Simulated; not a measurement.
# SmNi5, PBE: a self-consistent calculation at fixed positions

Program: an electronic-structure code (development build), plane waves with its own PAW datasets. The cell is a known structure type with other elements put in, at an estimated volume. It was generated, and needn't be a real material.

## Input

Lengths are in Å, energies in eV and positions fractional. Keys for the starting density, mixing and convergence are left out.

```yaml
crystal:
  lattice:
    - [4.91684818, 0.0, 0.0]
    - [-2.45842409, 4.25811729, 0.0]
    - [0.0, 0.0, 3.97152891]
  atoms:
    - { symbol: Sm, position: [0.0, 0.0, 0.0], spin: 5.0 }
    - { symbol: Ni, position: [0.3333, 0.6667, 0.0], spin: 2.0 }
    - { symbol: Ni, position: [0.6666, 0.3333, 0.0], spin: 2.0 }
    - { symbol: Ni, position: [0.5, 0.0, 0.5], spin: 2.0 }
    - { symbol: Ni, position: [0.5, 0.5, 0.5], spin: 2.0 }
    - { symbol: Ni, position: [0.0, 0.5, 0.5], spin: 2.0 }
kpoints:
  mp_grid: { grid: [4, 4, 5], shift: [0.0, 0.0, 0.0] }
magnetization:
  spin_polarized: true
scf:
  occupations: { method: fermi_dirac }
hamiltonian:
  pseudopotentials: { kind: paw }
  xc: pbe
basis:
  ecutwfc: 420
```

## Result

- Free energy: -37444.5408 eV per cell, -6240.7568 eV per atom (its zero depends on the PAW datasets)
- Energy extrapolated to zero smearing: -37444.3350 eV per cell
- Valence electrons: 106
- k-points at the start of the run: 42 (the crystal's symmetry wasn't imposed)
- Spin: collinear
- Total spin moment of the cell: about 3.5 μB

Electrons near each atom are the smooth valence density's integral over a sphere (radii in Å: Sm 1.40, Ni 1.38). The spheres may overlap, only waves up to 11 Å⁻¹ are summed, and the values aren't ionic charges. The spin moments are the program's own, from other spheres that don't overlap.

| Atom | Electrons | Spin moment, μB |
|---|---|---|
| Sm 1 | 13.80 | 5.37 |
| Ni 2 | 17.88 | -0.45 |
| Ni 3 | 17.88 | -0.45 |
| Ni 4 | 17.88 | -0.47 |
| Ni 5 | 17.88 | -0.47 |
| Ni 6 | 17.88 | -0.47 |

Long-wave Fourier components of the smooth valence density, as its integral over the cell times exp(-iG·r), in electrons:

| h k l | d, Å | Re | Im |
|---|---|---|---|
| 0 1 0 | 4.258 | -19.6 | 0.00 |
| 1 0 0 | 4.258 | -19.6 | 0.00 |
| 1 -1 0 | 4.258 | -19.6 | 0.00 |
| 0 0 1 | 3.971 | -4.22 | 0.00 |
| 0 1 1 | 2.904 | 8.43 | 0.00 |
| 0 1 -1 | 2.904 | 8.43 | 0.00 |
| 1 0 1 | 2.904 | 8.42 | 0.00 |
| 1 0 -1 | 2.904 | 8.42 | 0.00 |
| 1 -1 1 | 2.904 | 8.42 | 0.00 |
| 1 -1 -1 | 2.904 | 8.42 | 0.00 |
| 1 1 0 | 2.458 | 19.0 | 0.01 |
| 1 -2 0 | 2.458 | 19.0 | 0.01 |
| 2 -1 0 | 2.458 | 19.0 | 0.02 |
| 0 2 0 | 2.129 | 27.6 | 0.00 |

This state isn't known to be the ground state. An open f shell has many self-consistent states, and a run often ends in a higher one.
